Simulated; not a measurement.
# Zn12Y, a composed functional: a self-consistent calculation at fixed positions

Program: an electronic-structure code (development build), plane waves with its own PAW datasets. The cell matches entry 1527707 of the Crystallography Open Database, at 1.011 times its volume per atom.

## Input

Lengths are in Å, energies in eV and positions fractional. Keys for the starting density, mixing and convergence are left out.

```yaml
crystal:
  lattice:
    - [0.0, 0.0, 5.211336]
    - [4.454026, -4.454026, 2.605668]
    - [4.454026, 4.454026, -2.605668]
  atoms:
    - { symbol: Zn, position: [0.0, 0.353, 0.353] }
    - { symbol: Zn, position: [0.353, 0.647, 0.353] }
    - { symbol: Zn, position: [0.0, 0.647, 0.647] }
    - { symbol: Zn, position: [0.647, 0.353, 0.647] }
    - { symbol: "Y", position: [0.0, 0.0, 0.0] }
    - { symbol: Zn, position: [0.5, 0.785, 0.785] }
    - { symbol: Zn, position: [0.285, 0.215, 0.785] }
    - { symbol: Zn, position: [0.5, 0.215, 0.215] }
    - { symbol: Zn, position: [0.715, 0.785, 0.215] }
    - { symbol: Zn, position: [0.5, 0.0, 0.5] }
    - { symbol: Zn, position: [0.5, 0.5, 0.0] }
    - { symbol: Zn, position: [0.0, 0.0, 0.5] }
    - { symbol: Zn, position: [0.0, 0.5, 0.0] }
kpoints:
  mp_grid: { grid: [4, 3, 3], shift: [0.0, 0.5, 0.5] }
magnetization:
  spin_polarized: false
scf:
  occupations: { method: methfessel_paxton, width: 0.1464 }
  lower_state_search: "off"
hamiltonian:
  pseudopotentials: { kind: paw }
  xc:
    exchange: { pbe: { weight: 1.0, kappa: 1.189, mu: 0.1661 } }
    correlation: pbe
basis:
  ecutwfc: 420
```

## Result

- Free energy: -43388.4621 eV per cell, -3337.5740 eV per atom (its zero depends on the PAW datasets)
- Energy extrapolated to zero smearing: -43388.4610 eV per cell
- Valence electrons: 155
- k-points at the start of the run: 14
- Spin: not polarised

Electrons near each atom are the smooth valence density's integral over a sphere (radii in Å: Zn 1.40, Y 1.40). The spheres may overlap, only waves up to 11 Å⁻¹ are summed, and the values aren't ionic charges.

| Atom | Electrons |
|---|---|
| Zn 1 | 11.20 |
| Zn 2 | 11.20 |
| Zn 3 | 11.20 |
| Zn 4 | 11.20 |
| Y 5 | 8.82 |
| Zn 6 | 11.35 |
| Zn 7 | 11.35 |
| Zn 8 | 11.35 |
| Zn 9 | 11.35 |
| Zn 10 | 11.45 |
| Zn 11 | 11.45 |
| Zn 12 | 11.45 |
| Zn 13 | 11.45 |

Long-wave Fourier components of the smooth valence density, as its integral over the cell times exp(-iG·r), in electrons:

| h k l | d, Å | Re | Im |
|---|---|---|---|
| 0 0 1 | 6.299 | -7.80 | 0.00 |
| 0 1 0 | 6.299 | -7.80 | 0.00 |
| 1 0 0 | 4.498 | -8.97 | 0.00 |
| 1 0 -1 | 4.498 | -8.95 | 0.00 |
| 1 1 0 | 4.498 | -8.95 | 0.00 |
| 1 1 -1 | 4.498 | -8.95 | 0.00 |
| 0 1 1 | 4.454 | -16.1 | 0.00 |
| 0 1 -1 | 4.454 | -16.1 | 0.00 |
| 1 0 1 | 3.165 | 2.20 | 0.00 |
| 1 0 -2 | 3.165 | 2.21 | 0.00 |
| 1 1 1 | 3.165 | 2.20 | 0.00 |
| 1 1 -2 | 3.165 | 2.22 | 0.00 |
| 1 2 0 | 3.165 | 2.21 | 0.00 |
| 1 2 -1 | 3.165 | 2.22 | 0.00 |

This state isn't known to be the ground state.
